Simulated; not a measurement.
# CrSi11C12, r2SCAN: a self-consistent calculation at fixed positions

Program: an electronic-structure code (development build), plane waves with its own PAW datasets. The cell is a crystal's, with a point defect. It was generated, and needn't be a real material.

## Input

Lengths are in Å, energies in eV and positions fractional. Keys for the starting density, mixing and convergence are left out.

```yaml
crystal:
  lattice:
    - [0.0, 4.41675819, 4.41675819]
    - [4.41675819, 0.0, 4.41675819]
    - [6.62513728, 6.62513728, 0.0]
  atoms:
    - { symbol: Cr, position: [0.0, 0.0, 0.0], spin: 2.0 }
    - { symbol: Si, position: [0.0, 0.0, 0.333333333] }
    - { symbol: Si, position: [0.0, 0.0, 0.666666667] }
    - { symbol: Si, position: [0.0, 0.5, 0.0] }
    - { symbol: Si, position: [0.0, 0.5, 0.333333333] }
    - { symbol: Si, position: [0.0, 0.5, 0.666666667] }
    - { symbol: Si, position: [0.5, 0.0, 0.0] }
    - { symbol: Si, position: [0.5, 0.0, 0.333333333] }
    - { symbol: Si, position: [0.5, 0.0, 0.666666667] }
    - { symbol: Si, position: [0.5, 0.5, 0.0] }
    - { symbol: Si, position: [0.5, 0.5, 0.333333333] }
    - { symbol: Si, position: [0.5, 0.5, 0.666666667] }
    - { symbol: C, position: [0.13140543, 0.13140543, 0.08760362] }
    - { symbol: C, position: [0.125, 0.125, 0.416666667] }
    - { symbol: C, position: [0.13140543, 0.13140543, 0.73718914] }
    - { symbol: C, position: [0.13140543, 0.60578371, 0.08760362] }
    - { symbol: C, position: [0.125, 0.625, 0.416666667] }
    - { symbol: C, position: [0.125, 0.625, 0.75] }
    - { symbol: C, position: [0.60578371, 0.13140543, 0.08760362] }
    - { symbol: C, position: [0.625, 0.125, 0.416666667] }
    - { symbol: C, position: [0.625, 0.125, 0.75] }
    - { symbol: C, position: [0.625, 0.625, 0.083333333] }
    - { symbol: C, position: [0.625, 0.625, 0.416666667] }
    - { symbol: C, position: [0.625, 0.625, 0.75] }
kpoints:
  mp_grid: { grid: [4, 4, 3], shift: [0.5, 0.5, 0.5] }
magnetization:
  spin_polarized: true
scf:
  occupations: { method: fermi_dirac, width: 0.0359 }
hamiltonian:
  pseudopotentials: { kind: paw }
  xc: r2scan
basis:
  ecutwfc: 500
```

## Result

- Free energy: -13437.0229 eV per cell, -559.8760 eV per atom (its zero depends on the PAW datasets)
- Energy extrapolated to zero smearing: -13437.0229 eV per cell
- Valence electrons: 106
- k-points at the start of the run: 16
- Spin: collinear
- Total spin moment of the cell: about 2.0 μB

Electrons near each atom are the smooth valence density's integral over a sphere (radii in Å: Cr 1.40, Si 1.40, C 1.06). The spheres may overlap, only waves up to 11 Å⁻¹ are summed, and the values aren't ionic charges. The spin moments are the program's own, from other spheres that don't overlap.

| Atom | Electrons | Spin moment, μB |
|---|---|---|
| Cr 1 | 13.87 | 1.86 |
| Si 2 | 4.40 | 0.00 |
| Si 3 | 4.40 | 0.00 |
| Si 4 | 4.44 | 0.01 |
| Si 5 | 4.40 | 0.00 |
| Si 6 | 4.40 | 0.00 |
| Si 7 | 4.44 | 0.01 |
| Si 8 | 4.40 | 0.00 |
| Si 9 | 4.40 | 0.00 |
| Si 10 | 4.44 | 0.01 |
| Si 11 | 4.35 | 0.00 |
| Si 12 | 4.36 | 0.00 |
| C 13 | 4.20 | -0.06 |
| C 14 | 4.20 | -0.01 |
| C 15 | 4.21 | -0.05 |
| C 16 | 4.20 | -0.06 |
| C 17 | 4.21 | 0.00 |
| C 18 | 4.21 | 0.00 |
| C 19 | 4.20 | -0.06 |
| C 20 | 4.21 | 0.00 |
| C 21 | 4.21 | 0.00 |
| C 22 | 4.21 | 0.00 |
| C 23 | 4.21 | 0.00 |
| C 24 | 4.21 | 0.00 |

Long-wave Fourier components of the smooth valence density, as its integral over the cell times exp(-iG·r), in electrons:

| h k l | d, Å | Re | Im |
|---|---|---|---|
| 0 0 1 | 7.650 | 9.26 | -0.28 |
| 1 1 1 | 5.409 | 8.81 | 0.40 |
| 0 1 0 | 5.100 | 8.83 | -0.62 |
| 1 0 0 | 5.100 | 8.83 | -0.62 |
| 1 0 1 | 5.100 | 8.52 | -0.11 |
| 0 1 1 | 5.100 | 8.52 | -0.11 |
| 1 1 0 | 4.417 | 8.14 | 0.00 |
| 1 1 2 | 4.417 | 8.65 | 0.55 |
| 0 0 2 | 3.825 | 8.56 | -0.72 |
| 0 1 -1 | 3.711 | 8.54 | -0.24 |
| 1 0 -1 | 3.711 | 8.54 | -0.24 |
| 0 1 2 | 3.711 | 7.91 | -0.06 |
| 1 0 2 | 3.711 | 7.91 | -0.06 |
| 1 -1 0 | 3.123 | 8.53 | 0.00 |

This state isn't known to be the ground state.
